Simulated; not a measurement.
# Mg12F23, PBE: a self-consistent calculation at fixed positions

Program: an electronic-structure code (development build), plane waves with its own PAW datasets. The cell is a crystal's, with a point defect. It was generated, and needn't be a real material.

## Input

Lengths are in Å, energies in eV and positions fractional. Keys for the starting density, mixing and convergence are left out.

```yaml
crystal:
  lattice:
    - [4.6340256, 4.6340256, 0.0]
    - [-4.6340256, 4.6340256, 0.0]
    - [0.0, 0.0, 9.17537069]
  atoms:
    - { symbol: Mg, position: [0.0, 0.002272754, 0.001932614], spin: 0.3333 }
    - { symbol: Mg, position: [0.0, 0.0, 0.333333333] }
    - { symbol: Mg, position: [0.0, 0.002272754, 0.664734052], spin: 0.3333 }
    - { symbol: Mg, position: [0.5, 0.5, 0.0] }
    - { symbol: Mg, position: [0.5, 0.5, 0.333333333] }
    - { symbol: Mg, position: [0.5, 0.5, 0.666666667] }
    - { symbol: Mg, position: [0.5, 0.0, 0.166666667] }
    - { symbol: Mg, position: [0.5, 0.0, 0.5] }
    - { symbol: Mg, position: [0.5, 0.0, 0.833333333] }
    - { symbol: Mg, position: [0.0, 0.5, 0.166666667] }
    - { symbol: Mg, position: [0.0, 0.5, 0.5] }
    - { symbol: Mg, position: [0.0, 0.49646634, 0.833333333], spin: 0.3333 }
    - { symbol: F, position: [0.304, 0.0, 0.0] }
    - { symbol: F, position: [0.304, 0.0, 0.333333333] }
    - { symbol: F, position: [0.304, 0.0, 0.666666667] }
    - { symbol: F, position: [0.804, 0.5, 0.0] }
    - { symbol: F, position: [0.804, 0.5, 0.333333333] }
    - { symbol: F, position: [0.804, 0.5, 0.666666667] }
    - { symbol: F, position: [0.696, 0.0, 0.0] }
    - { symbol: F, position: [0.696, 0.0, 0.333333333] }
    - { symbol: F, position: [0.696, 0.0, 0.666666667] }
    - { symbol: F, position: [0.196, 0.5, 0.0] }
    - { symbol: F, position: [0.196, 0.5, 0.333333333] }
    - { symbol: F, position: [0.196, 0.5, 0.666666667] }
    - { symbol: F, position: [0.5, 0.696, 0.166666667] }
    - { symbol: F, position: [0.5, 0.696, 0.5] }
    - { symbol: F, position: [0.5, 0.696, 0.833333333] }
    - { symbol: F, position: [0.0, 0.196, 0.166666667] }
    - { symbol: F, position: [0.0, 0.196, 0.5] }
    - { symbol: F, position: [0.0, 0.196, 0.833333333] }
    - { symbol: F, position: [0.5, 0.304, 0.166666667] }
    - { symbol: F, position: [0.5, 0.304, 0.5] }
    - { symbol: F, position: [0.5, 0.304, 0.833333333] }
    - { symbol: F, position: [0.0, 0.804, 0.166666667] }
    - { symbol: F, position: [0.0, 0.804, 0.5] }
kpoints:
  mp_grid: { grid: [3, 3, 2], shift: [0.0, 0.0, 0.0] }
magnetization:
  spin_polarized: true
scf:
  occupations: { method: gaussian, width: 0.0222 }
hamiltonian:
  pseudopotentials: { kind: paw }
  xc: pbe
basis:
  ecutwfc: 420
```

## Result

- Free energy: -41734.1107 eV per cell, -1192.4032 eV per atom (its zero depends on the PAW datasets)
- Energy extrapolated to zero smearing: -41734.1107 eV per cell
- Valence electrons: 281
- k-points at the start of the run: 8
- Spin: collinear

Electrons near each atom are the smooth valence density's integral over a sphere (radii in Å: Mg 1.40, F 0.96). The spheres may overlap, only waves up to 11 Å⁻¹ are summed, and the values aren't ionic charges. The spin moments are the program's own, from other spheres that don't overlap.

| Atom | Electrons | Spin moment, μB |
|---|---|---|
| Mg 1 | 9.69 | -0.02 |
| Mg 2 | 9.85 | 0.00 |
| Mg 3 | 9.69 | -0.02 |
| Mg 4 | 9.85 | 0.00 |
| Mg 5 | 9.85 | 0.00 |
| Mg 6 | 9.85 | 0.00 |
| Mg 7 | 9.85 | 0.00 |
| Mg 8 | 9.85 | 0.00 |
| Mg 9 | 9.85 | 0.00 |
| Mg 10 | 9.85 | 0.00 |
| Mg 11 | 9.85 | 0.00 |
| Mg 12 | 9.68 | -0.02 |
| F 13 | 6.78 | -0.01 |
| F 14 | 6.78 | 0.00 |
| F 15 | 6.78 | -0.01 |
| F 16 | 6.78 | -0.01 |
| F 17 | 6.78 | 0.00 |
| F 18 | 6.78 | -0.01 |
| F 19 | 6.78 | -0.01 |
| F 20 | 6.78 | 0.00 |
| F 21 | 6.78 | -0.01 |
| F 22 | 6.78 | -0.01 |
| F 23 | 6.78 | 0.00 |
| F 24 | 6.78 | -0.01 |
| F 25 | 6.78 | 0.00 |
| F 26 | 6.78 | 0.00 |
| F 27 | 6.78 | -0.01 |
| F 28 | 6.79 | 0.00 |
| F 29 | 6.79 | 0.00 |
| F 30 | 6.78 | -0.02 |
| F 31 | 6.78 | 0.00 |
| F 32 | 6.78 | 0.00 |
| F 33 | 6.78 | 0.00 |
| F 34 | 6.78 | -0.01 |
| F 35 | 6.78 | -0.01 |

Long-wave Fourier components of the smooth valence density, as its integral over the cell times exp(-iG·r), in electrons:

| h k l | d, Å | Re | Im |
|---|---|---|---|
| 0 0 1 | 9.175 | -3.50 | -6.07 |
| 0 1 0 | 6.553 | -2.21 | -6.68 |
| 1 0 0 | 6.553 | -6.65 | 0.00 |
| 0 1 1 | 5.333 | 4.37 | -5.21 |
| 0 1 -1 | 5.333 | -6.70 | -1.18 |
| 1 0 1 | 5.333 | -3.33 | -5.76 |
| 1 0 -1 | 5.333 | -3.33 | 5.76 |
| 1 1 0 | 4.634 | -2.09 | -6.34 |
| 1 -1 0 | 4.634 | -2.09 | 6.34 |
| 0 0 2 | 4.588 | 3.31 | -5.74 |
| 1 1 1 | 4.136 | 4.15 | -4.94 |
| 1 1 -1 | 4.136 | -6.36 | -1.12 |
| 1 -1 1 | 4.136 | -6.36 | 1.12 |
| 1 -1 -1 | 4.136 | 4.15 | 4.94 |

This state isn't known to be the ground state.
